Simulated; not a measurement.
# K2Sb2Mn2, a composed functional: a self-consistent calculation at fixed positions

Program: an electronic-structure code (development build), plane waves with its own PAW datasets. The cell is strained, with displaced atoms. It was generated, and needn't be a real material.

## Input

Lengths are in Å, energies in eV and positions fractional. Keys for the starting density, mixing and convergence are left out.

```yaml
crystal:
  lattice:
    - [4.636616, 0.017261, -0.069336]
    - [0.017261, 4.670585, -0.010083]
    - [-0.121642, -0.01769, 8.180335]
  atoms:
    - { symbol: K, position: [0.995415, 0.490188, 0.656412], spin: 0.0 }
    - { symbol: K, position: [0.508838, 0.996301, 0.347396], spin: 0.0 }
    - { symbol: Sb, position: [0.990493, 0.503515, 0.19547], spin: 0.0 }
    - { symbol: Sb, position: [0.504552, 0.999419, 0.806541], spin: 0.0 }
    - { symbol: Mn, position: [0.002418, 0.009233, 0.001177], spin: 4.5 }
    - { symbol: Mn, position: [0.508172, 0.504862, 0.001539], spin: -4.5 }
kpoints:
  mp_grid: { grid: [4, 4, 3], shift: [0, 0, 0] }
magnetization:
  spin_polarized: true
scf:
  occupations: { method: fermi_dirac, width: 0.0123 }
hamiltonian:
  pseudopotentials: { kind: paw }
  xc:
    exchange: pbe
    correlation: pbe
    exx: { coeff: 0.483, omega: 0.224 }
basis:
  ecutwfc: 420
```

## Result

- Free energy: -23865.1049 eV per cell, -3977.5175 eV per atom (its zero depends on the PAW datasets)
- Energy extrapolated to zero smearing: -23865.1049 eV per cell
- Valence electrons: 78
- k-points at the start of the run: 26
- Spin: collinear
- Total spin moment of the cell: about 0.0 μB

Electrons near each atom are the smooth valence density's integral over a sphere (radii in Å: K 1.40, Sb 1.40, Mn 1.40). The spheres may overlap, only waves up to 11 Å⁻¹ are summed, and the values aren't ionic charges. The spin moments are the program's own, from other spheres that don't overlap.

| Atom | Electrons | Spin moment, μB |
|---|---|---|
| K 1 | 7.85 | 0.00 |
| K 2 | 7.85 | 0.00 |
| Sb 3 | 13.31 | 0.00 |
| Sb 4 | 13.30 | 0.00 |
| Mn 5 | 13.87 | 4.59 |
| Mn 6 | 13.88 | -4.56 |

Long-wave Fourier components of the smooth valence density, as its integral over the cell times exp(-iG·r), in electrons:

| h k l | d, Å | Re | Im |
|---|---|---|---|
| 0 0 1 | 8.178 | 28.6 | -0.19 |
| 0 1 0 | 4.670 | 0.00 | -0.29 |
| 1 0 0 | 4.635 | 0.01 | 2.06 |
| 0 0 2 | 4.089 | 2.07 | -0.08 |
| 1 0 -1 | 4.085 | -0.47 | 11.0 |
| 0 1 -1 | 4.063 | -0.65 | -10.7 |
| 0 1 1 | 4.048 | 0.62 | 10.5 |
| 1 0 1 | 3.982 | 0.46 | -9.90 |
| 1 1 0 | 3.302 | -8.61 | -2.13 |
| 1 -1 0 | 3.278 | -8.44 | 0.36 |
| 1 0 -2 | 3.113 | -0.42 | 21.0 |
| 1 1 -1 | 3.088 | 20.5 | -1.30 |
| 0 1 -2 | 3.083 | 0.67 | -21.8 |
| 0 1 2 | 3.070 | 0.05 | 20.9 |

This state isn't known to be the ground state.
